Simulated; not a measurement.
# YOs2Si2, a composed functional: a self-consistent calculation at fixed positions

Program: an electronic-structure code (development build), plane waves with its own PAW datasets. The cell is strained, with displaced atoms. It was generated, and needn't be a real material.

## Input

Lengths are in Å, energies in eV and positions fractional. Keys for the starting density, mixing and convergence are left out.

```yaml
crystal:
  lattice:
    - [0.00596, 4.206373, -0.030515]
    - [4.120578, 0.00596, -0.00357]
    - [2.067452, 2.14192, -4.860721]
  atoms:
    - { symbol: "Y", position: [0.03413, 0.022585, 0.96402] }
    - { symbol: Os, position: [0.783244, 0.293163, 0.481878] }
    - { symbol: Os, position: [0.194591, 0.67654, 0.505348] }
    - { symbol: Si, position: [0.370148, 0.321234, 0.287655] }
    - { symbol: Si, position: [0.654538, 0.637343, 0.750644] }
kpoints:
  mp_grid: { grid: [3, 3, 2], shift: [0, 0, 0] }
magnetization:
  spin_polarized: false
scf:
  occupations: { method: fermi_dirac, width: 0.0698 }
hamiltonian:
  pseudopotentials: { kind: paw }
  xc:
    exchange: pbe
    correlation: pbe
    exx: { coeff: 0.361, omega: 0.251 }
basis:
  ecutwfc: 420
```

## Result

The hybrid ran on the mesh above. Its free energy and density were then corrected to a 5×5×4 mesh, by adding the change that a PBE run showed between the two meshes.

- Free energy: -27900.1483 eV per cell, -5580.0297 eV per atom (its zero depends on the PAW datasets)
- Valence electrons: 51
- k-points at the start of the run: 10
- Spin: not polarised

Electrons near each atom are the smooth valence density's integral over a sphere (radii in Å: Y 1.40, Os 1.40, Si 1.40). The spheres may overlap, only waves up to 11 Å⁻¹ are summed, and the values aren't ionic charges.

| Atom | Electrons |
|---|---|
| Y 1 | 8.82 |
| Os 2 | 15.39 |
| Os 3 | 15.53 |
| Si 4 | 4.37 |
| Si 5 | 4.19 |

Long-wave Fourier components of the smooth valence density, as its integral over the cell times exp(-iG·r), in electrons:

| h k l | d, Å | Re | Im |
|---|---|---|---|
| 0 0 1 | 4.843 | -18.4 | 0.83 |
| 1 0 1 | 3.879 | -0.46 | 0.10 |
| 1 0 0 | 3.838 | 10.4 | -0.83 |
| 0 1 1 | 3.794 | 10.2 | 1.39 |
| 0 1 0 | 3.789 | -3.47 | -1.99 |
| 1 1 1 | 2.948 | -7.68 | -3.97 |
| 1 -1 0 | 2.939 | -10.8 | -0.33 |
| 1 0 2 | 2.579 | 7.13 | 0.97 |
| 0 1 2 | 2.544 | 1.65 | 0.64 |
| 1 0 -1 | 2.543 | -0.41 | -1.94 |
| 0 1 -1 | 2.539 | 11.3 | -0.88 |
| 1 1 2 | 2.531 | 16.9 | 3.56 |
| 1 -1 1 | 2.523 | 18.5 | 0.90 |
| 1 1 0 | 2.505 | 15.0 | 0.56 |

This state isn't known to be the ground state.
